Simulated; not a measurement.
# Fe2Ga2Cl2, r2SCAN +U with spin-orbit coupling: a self-consistent calculation at fixed positions

Program: an electronic-structure code (development build), plane waves with its own PAW datasets. The cell is a known structure type with other elements put in, then strained and with its atoms displaced. It was generated, and needn't be a real material.

## Input

Lengths are in Å, energies in eV and positions fractional. Keys for the starting density, mixing and convergence are left out.

```yaml
crystal:
  lattice:
    - [3.937132, -0.072849, 0.027008]
    - [-0.154441, 8.800023, 0.093919]
    - [0.023767, 0.038985, 3.463311]
  atoms:
    - { symbol: Fe, position: [0.000646, 0.09134, 0.476214], spin: 4, spin_axis: [0.00686, 0.01126, 0.99991] }
    - { symbol: Fe, position: [0.507174, 0.902153, 0.013367], spin: 4, spin_axis: [0.00686, 0.01126, 0.99991] }
    - { symbol: Ga, position: [0.005103, 0.916179, 0.983557] }
    - { symbol: Ga, position: [0.492542, 0.079549, 0.504147] }
    - { symbol: Cl, position: [0.00686, 0.302293, 0.999052] }
    - { symbol: Cl, position: [0.514607, 0.696096, 0.483449] }
kpoints:
  mp_grid: { grid: [5, 2, 5], shift: [0.0, 0.5, 0.5] }
magnetization:
  noncollinear: true
  spin_orbit: true
scf:
  occupations: { method: fermi_dirac }
hamiltonian:
  pseudopotentials: { kind: paw_fr }
  xc: r2scan
  hubbard:
    projectors: all-electron-ortho-atomic
    sites: [{ species: Fe, l: d, u_eff: 1.53 }]
basis:
  ecutwfc: 500
```

## Result

- Free energy: -18705.1475 eV per cell, -3117.5246 eV per atom (its zero depends on the PAW datasets)
- Energy extrapolated to zero smearing: -18705.1275 eV per cell
- Valence electrons: 72
- k-points at the start of the run: 50
- Spin: spinor wavefunctions
- Total spin moment of the cell: about (0.0, 0.1, 4.4) μB

Electrons near each atom are the smooth valence density's integral over a sphere (radii in Å: Fe 1.40, Ga 1.40, Cl 1.28). The spheres may overlap, only waves up to 11 Å⁻¹ are summed, and the values aren't ionic charges. The spin moments are the program's own, under a smooth weight round each atom that overlaps its neighbours', so an atom can show some of a neighbour's spin and they needn't add up to the total.

| Atom | Electrons | Spin moment (x, y, z), μB |
|---|---|---|
| Fe 1 | 16.49 | 0.02, 0.03, 2.20 |
| Fe 2 | 16.49 | 0.01, 0.03, 2.21 |
| Ga 3 | 13.25 | 0.00, 0.00, 0.05 |
| Ga 4 | 13.24 | 0.00, 0.00, 0.05 |
| Cl 5 | 6.16 | 0.00, 0.00, 0.05 |
| Cl 6 | 6.17 | 0.00, 0.00, 0.06 |

Eigenvalues of the Hubbard occupation matrices (spin and orbital together):

- Fe 1 3d: 0.10 0.24 0.43 0.73 0.76 0.86 0.93 0.94 0.95 0.98
- Fe 2 3d: 0.10 0.22 0.46 0.71 0.77 0.86 0.93 0.94 0.95 0.98

Long-wave Fourier components of the smooth valence density, as its integral over the cell times exp(-iG·r), in electrons:

| h k l | d, Å | Re | Im |
|---|---|---|---|
| 0 1 0 | 8.794 | 42.4 | 0.78 |
| 0 2 0 | 4.397 | 13.4 | 0.64 |
| 1 0 0 | 3.935 | 0.04 | -0.05 |
| 1 -1 0 | 3.641 | 1.19 | 12.1 |
| 1 1 0 | 3.544 | -0.75 | -12.5 |
| 0 0 1 | 3.462 | 0.06 | -2.04 |
| 0 1 1 | 3.247 | -0.68 | 14.0 |
| 0 1 -1 | 3.197 | 0.02 | 16.2 |
| 1 -2 0 | 2.986 | 0.74 | 1.11 |
| 0 3 0 | 2.931 | 1.85 | -0.16 |
| 1 2 0 | 2.881 | 0.06 | -1.89 |
| 0 2 1 | 2.750 | -2.67 | 38.4 |
| 0 2 -1 | 2.691 | 0.14 | 38.2 |
| 1 0 1 | 2.618 | 1.37 | 0.55 |

This state isn't known to be the ground state.
